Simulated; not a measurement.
# CuO, a composed functional: a self-consistent calculation at fixed positions

Program: an electronic-structure code (development build), plane waves with its own PAW datasets. The cell is a known structure type with other elements put in, then strained and with its atoms displaced. It was generated, and needn't be a real material.

## Input

Lengths are in Å, energies in eV and positions fractional. Keys for the starting density, mixing and convergence are left out.

```yaml
crystal:
  lattice:
    - [-0.012589, 2.046533, 1.998852]
    - [2.073093, 0.003064, 1.983198]
    - [2.093512, 2.051298, -0.017354]
  atoms:
    - { symbol: Cu, position: [0.04689, 0.015599, 0.003397] }
    - { symbol: O, position: [0.520373, 0.582519, 0.405477] }
kpoints:
  mp_grid: { grid: [7, 8, 7], shift: [0.5, 0.0, 0.5] }
magnetization:
  spin_polarized: false
scf:
  occupations: { method: cold, width: 0.014 }
  lower_state_search: "off"
hamiltonian:
  pseudopotentials: { kind: paw }
  xc:
    exchange: { pbe: { weight: 1.0, kappa: 0.759, mu: 0.1225 } }
    correlation: pbe
basis:
  ecutwfc: 420
```

## Result

- Free energy: -7140.1784 eV per cell, -3570.0892 eV per atom (its zero depends on the PAW datasets)
- Energy extrapolated to zero smearing: -7140.1783 eV per cell
- Valence electrons: 25
- k-points at the start of the run: 197
- Spin: not polarised

Electrons near each atom are the smooth valence density's integral over a sphere (radii in Å: Cu 1.40, O 0.95). The spheres may overlap, only waves up to 11 Å⁻¹ are summed, and the values aren't ionic charges.

| Atom | Electrons |
|---|---|
| Cu 1 | 19.36 |
| O 2 | 5.72 |

Long-wave Fourier components of the smooth valence density, as its integral over the cell times exp(-iG·r), in electrons:

| h k l | d, Å | Re | Im |
|---|---|---|---|
| 0 0 1 | 2.377 | 9.79 | -2.33 |
| 1 0 0 | 2.370 | 8.63 | -3.26 |
| 1 1 1 | 2.350 | 8.05 | -4.94 |
| 0 1 0 | 2.346 | 9.53 | 0.55 |
| 0 1 1 | 2.089 | 14.8 | -1.17 |
| 1 0 1 | 2.047 | 13.8 | -2.25 |
| 1 1 0 | 2.000 | 12.9 | -6.14 |
| 1 1 2 | 1.465 | 9.02 | -2.67 |
| 1 -1 0 | 1.460 | 9.72 | -0.99 |
| 1 0 -1 | 1.456 | 9.24 | -3.34 |
| 1 2 1 | 1.433 | 8.44 | -4.85 |
| 0 1 -1 | 1.431 | 8.81 | -2.04 |
| 2 1 1 | 1.430 | 7.74 | -5.58 |
| 0 1 2 | 1.260 | 5.82 | -1.65 |

This state isn't known to be the ground state.
